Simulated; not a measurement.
# Cd3, r2SCAN: a self-consistent calculation at fixed positions

Program: an electronic-structure code (development build), plane waves with its own PAW datasets. The system is an isolated atom, molecule or cluster in a periodic box.

## Input

Lengths are in Å, energies in eV and positions fractional. Keys for the starting density, mixing and convergence are left out.

```yaml
crystal:
  lattice:
    - [13.917965, 0.0, 0.0]
    - [0.0, 13.917965, 0.0]
    - [0.0, 0.0, 13.917965]
  atoms:
    - { symbol: Cd, position: [0.5, 0.5, 0.5] }
    - { symbol: Cd, position: [0.384264497, 0.566833323, 0.685908467] }
    - { symbol: Cd, position: [0.5, 0.366373445, 0.685908467] }
kpoints:
  mp_grid: { grid: [1, 1, 1], shift: [0.0, 0.0, 0.0] }
magnetization:
  spin_polarized: false
scf:
  occupations: { method: fermi_dirac }
  lower_state_search: "off"
hamiltonian:
  pseudopotentials: { kind: paw }
  xc: r2scan
basis:
  ecutwfc: 500
```

## Result

- Free energy: -24801.6656 eV per cell, -8267.2219 eV per atom (its zero depends on the PAW datasets)
- Energy extrapolated to zero smearing: -24801.6656 eV per cell
- Valence electrons: 60
- k-points at the start of the run: 1
- Spin: not polarised

Electrons near each atom are the smooth valence density's integral over a sphere (radii in Å: Cd 1.40). The spheres may overlap, only waves up to 11 Å⁻¹ are summed, and the values aren't ionic charges.

| Atom | Electrons |
|---|---|
| Cd 1 | 18.62 |
| Cd 2 | 18.62 |
| Cd 3 | 18.62 |

Long-wave Fourier components of the smooth valence density, as its integral over the cell times exp(-iG·r), in electrons:

| h k l | d, Å | Re | Im |
|---|---|---|---|
| 0 0 1 | 13.918 | -34.9 | 36.0 |
| 0 1 0 | 13.918 | -50.5 | -6.58 |
| 1 0 0 | 13.918 | -53.7 | -13.0 |
| 0 1 1 | 9.841 | 36.9 | -25.3 |
| 0 1 -1 | 9.841 | 25.1 | 30.3 |
| 1 0 1 | 9.841 | 44.0 | -25.8 |
| 1 0 -1 | 9.841 | 20.5 | 35.7 |
| 1 1 0 | 9.841 | 50.2 | 20.0 |
| 1 -1 0 | 9.841 | 39.8 | 3.20 |
| 1 1 1 | 8.036 | -48.7 | 20.3 |
| 1 1 -1 | 8.036 | -12.6 | -35.6 |
| 1 -1 1 | 8.036 | -29.5 | 17.4 |
| 1 -1 -1 | 8.036 | -23.7 | -19.8 |
| 0 0 2 | 6.959 | -7.08 | -26.4 |

This state isn't known to be the ground state.
